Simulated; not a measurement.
# Na8Mg4Pb4, r2SCAN: a self-consistent calculation at fixed positions

Program: an electronic-structure code (development build), plane waves with its own PAW datasets. The cell is a slab in vacuum. It was generated, and needn't be a real material.

## Input

Lengths are in Å, energies in eV and positions fractional. Keys for the starting density, mixing and convergence are left out.

```yaml
crystal:
  lattice:
    - [5.171466, 0.0, 0.0]
    - [-2.604067, 4.477359, 0.0]
    - [0.0, 0.0, 36.39078596]
  atoms:
    - { symbol: Na, position: [0.271739, 0.559712, 0.32895975] }
    - { symbol: Na, position: [0.394449, 0.714389, 0.61647453] }
    - { symbol: Na, position: [0.665151, 0.287695, 0.47870019] }
    - { symbol: Na, position: [0.676519, 0.380198, 0.76642439] }
    - { symbol: Na, position: [0.358747, 0.718921, 0.43127704] }
    - { symbol: Na, position: [0.391995, 0.680157, 0.72596453] }
    - { symbol: Na, position: [0.696532, 0.360002, 0.28542355] }
    - { symbol: Na, position: [0.638845, 0.322281, 0.57031252] }
    - { symbol: Mg, position: [0.058082, 0.161592, 0.24529443] }
    - { symbol: Mg, position: [0.081923, 0.091926, 0.51790433] }
    - { symbol: Mg, position: [0.984414, 0.031505, 0.3747663] }
    - { symbol: Mg, position: [0.051497, 0.075552, 0.65513002] }
    - { symbol: Pb, position: [0.407228, 0.702159, 0.23357561] }
    - { symbol: Pb, position: [0.328667, 0.613749, 0.53125907] }
    - { symbol: Pb, position: [0.679402, 0.330864, 0.38638543] }
    - { symbol: Pb, position: [0.65399, 0.364312, 0.66286606] }
kpoints:
  mp_grid: { grid: [4, 4, 1], shift: [0.5, 0.5, 0.0] }
magnetization:
  spin_polarized: false
scf:
  occupations: { method: gaussian, width: 0.2187 }
  lower_state_search: "off"
hamiltonian:
  pseudopotentials: { kind: paw }
  xc: r2scan
efield:
  axis: 3
  dipole_correction: true
basis:
  ecutwfc: 500
```

## Result

- Free energy: -67296.8796 eV per cell, -4206.0550 eV per atom (its zero depends on the PAW datasets)
- Energy extrapolated to zero smearing: -67296.8007 eV per cell
- Valence electrons: 168
- k-points at the start of the run: 8
- Spin: not polarised

Electrons near each atom are the smooth valence density's integral over a sphere (radii in Å: Na 1.40, Mg 1.40, Pb 1.40). The spheres may overlap, only waves up to 11 Å⁻¹ are summed, and the values aren't ionic charges.

| Atom | Electrons |
|---|---|
| Na 1 | 8.25 |
| Na 2 | 8.27 |
| Na 3 | 8.25 |
| Na 4 | 8.16 |
| Na 5 | 8.21 |
| Na 6 | 8.18 |
| Na 7 | 8.25 |
| Na 8 | 8.26 |
| Mg 9 | 8.91 |
| Mg 10 | 8.98 |
| Mg 11 | 8.80 |
| Mg 12 | 8.81 |
| Pb 13 | 12.09 |
| Pb 14 | 12.21 |
| Pb 15 | 12.13 |
| Pb 16 | 12.13 |

Long-wave Fourier components of the smooth valence density, as its integral over the cell times exp(-iG·r), in electrons:

| h k l | d, Å | Re | Im |
|---|---|---|---|
| 0 0 1 | 36.391 | -90.7 | -9.99 |
| 0 0 2 | 18.195 | -18.1 | -4.99 |
| 0 0 3 | 12.130 | 19.6 | 13.2 |
| 0 0 4 | 9.098 | 15.4 | 3.32 |
| 0 0 5 | 7.278 | 0.20 | -6.84 |
| 0 0 6 | 6.065 | -8.31 | -17.8 |
| 0 0 7 | 5.199 | -26.2 | 32.8 |
| 0 0 8 | 4.549 | 31.8 | -21.3 |
| 1 -1 0 | 4.486 | -9.41 | 12.2 |
| 0 1 0 | 4.477 | -25.3 | -17.8 |
| 1 0 0 | 4.470 | -25.6 | -2.23 |
| 1 -1 1 | 4.452 | 23.2 | -2.33 |
| 1 -1 -1 | 4.452 | -10.1 | -3.46 |
| 0 1 1 | 4.444 | 10.0 | 8.84 |

This state isn't known to be the ground state.
